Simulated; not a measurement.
# Sc2Ga2, PBE: a self-consistent calculation at fixed positions

Program: an electronic-structure code (development build), plane waves with its own PAW datasets. The cell matches entry 2310243 of the Crystallography Open Database, at 0.984 times its volume per atom.

## Input

Lengths are in Å, energies in eV and positions fractional. Keys for the starting density, mixing and convergence are left out.

```yaml
crystal:
  lattice:
    - [4.000851, 0.0, 0.0]
    - [2.000425, -5.075669, 0.0]
    - [0.0, 0.0, -3.874519]
  atoms:
    - { symbol: Sc, position: [0.138, 0.724, 0.75] }
    - { symbol: Sc, position: [0.862, 0.276, 0.25] }
    - { symbol: Ga, position: [0.417, 0.166, 0.75] }
    - { symbol: Ga, position: [0.583, 0.834, 0.25] }
kpoints:
  mp_grid: { grid: [5, 4, 5], shift: [0.0, 0.0, 0.0] }
magnetization:
  spin_polarized: false
scf:
  occupations: { method: fermi_dirac }
  lower_state_search: "off"
hamiltonian:
  pseudopotentials: { kind: paw }
  xc: pbe
basis:
  ecutwfc: 420
```

## Result

- Free energy: -11840.1026 eV per cell, -2960.0257 eV per atom (its zero depends on the PAW datasets)
- Energy extrapolated to zero smearing: -11840.0472 eV per cell
- Valence electrons: 48
- k-points at the start of the run: 33
- Spin: not polarised

Electrons near each atom are the smooth valence density's integral over a sphere (radii in Å: Sc 1.40, Ga 1.40). The spheres may overlap, only waves up to 11 Å⁻¹ are summed, and the values aren't ionic charges.

| Atom | Electrons |
|---|---|
| Sc 1 | 9.46 |
| Sc 2 | 9.46 |
| Ga 3 | 12.32 |
| Ga 4 | 12.32 |

Long-wave Fourier components of the smooth valence density, as its integral over the cell times exp(-iG·r), in electrons:

| h k l | d, Å | Re | Im |
|---|---|---|---|
| 0 1 0 | 5.076 | 8.51 | 0.00 |
| 1 0 0 | 3.722 | -7.94 | 0.00 |
| 1 1 0 | 3.722 | -7.94 | 0.00 |
| 0 1 1 | 3.080 | 3.37 | 0.00 |
| 0 1 -1 | 3.080 | -3.37 | 0.00 |
| 1 0 1 | 2.684 | 17.1 | 0.00 |
| 1 0 -1 | 2.684 | -17.1 | 0.00 |
| 1 1 1 | 2.684 | -17.1 | 0.00 |
| 1 1 -1 | 2.684 | 17.1 | 0.00 |
| 1 2 0 | 2.584 | -9.44 | 0.00 |
| 1 -1 0 | 2.584 | -9.45 | 0.00 |
| 0 2 0 | 2.538 | -18.4 | 0.00 |
| 1 2 1 | 2.150 | -19.1 | 0.00 |
| 1 2 -1 | 2.150 | 19.1 | 0.00 |

This state isn't known to be the ground state.
